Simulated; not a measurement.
# Tm2CuO4, r2SCAN: a self-consistent calculation at fixed positions

Program: an electronic-structure code (development build), plane waves with its own PAW datasets. The cell is a known structure type with other elements put in, at an estimated volume. It was generated, and needn't be a real material.

## Input

Lengths are in Å, energies in eV and positions fractional. Keys for the starting density, mixing and convergence are left out.

```yaml
crystal:
  lattice:
    - [0.0, 3.78254249, 0.0]
    - [3.78254249, 0.0, 0.0]
    - [1.89127075, 1.89127075, -5.83689491]
  atoms:
    - { symbol: Tm, position: [0.35106, 0.35106, 0.29788] }
    - { symbol: Tm, position: [0.64894, 0.64894, 0.70212] }
    - { symbol: Cu, position: [0.0, 0.0, 0.0] }
    - { symbol: O, position: [0.5, 0.0, 0.0] }
    - { symbol: O, position: [0.0, 0.5, 0.0] }
    - { symbol: O, position: [0.75, 0.25, 0.5] }
    - { symbol: O, position: [0.25, 0.75, 0.5] }
kpoints:
  mp_grid: { grid: [5, 5, 3], shift: [0.0, 0.0, 0.5] }
magnetization:
  spin_polarized: false
scf:
  occupations: { method: cold, width: 0.0306 }
  lower_state_search: standard
hamiltonian:
  pseudopotentials: { kind: paw }
  xc: r2scan
basis:
  ecutwfc: 500
```

## Result

- Free energy: -34756.8755 eV per cell, -4965.2679 eV per atom (its zero depends on the PAW datasets)
- Energy extrapolated to zero smearing: -34756.8755 eV per cell
- Valence electrons: 89
- k-points at the start of the run: 24
- Spin: not polarised

Electrons near each atom are the smooth valence density's integral over a sphere (radii in Å: Tm 1.40, Cu 1.40, O 0.95). The spheres may overlap, only waves up to 11 Å⁻¹ are summed, and the values aren't ionic charges.

| Atom | Electrons |
|---|---|
| Tm 1 | 21.00 |
| Tm 2 | 21.00 |
| Cu 3 | 19.53 |
| O 4 | 5.73 |
| O 5 | 5.73 |
| O 6 | 5.76 |
| O 7 | 5.76 |

Long-wave Fourier components of the smooth valence density, as its integral over the cell times exp(-iG·r), in electrons:

| h k l | d, Å | Re | Im |
|---|---|---|---|
| 0 0 1 | 5.837 | 5.30 | 0.00 |
| 0 1 0 | 3.598 | -4.97 | 0.00 |
| 0 1 1 | 3.598 | -4.97 | 0.00 |
| 1 0 0 | 3.598 | -4.97 | 0.00 |
| 1 0 1 | 3.598 | -4.97 | 0.00 |
| 0 0 2 | 2.918 | 6.63 | 0.00 |
| 0 1 2 | 2.712 | 41.7 | 0.00 |
| 0 1 -1 | 2.712 | 41.7 | 0.00 |
| 1 0 2 | 2.712 | 41.7 | 0.00 |
| 1 0 -1 | 2.712 | 41.7 | 0.00 |
| 1 1 1 | 2.675 | 26.2 | 0.00 |
| 1 -1 0 | 2.675 | 26.2 | 0.00 |
| 1 1 0 | 2.432 | 5.02 | 0.00 |
| 1 1 2 | 2.432 | 5.02 | 0.00 |

This state isn't known to be the ground state.
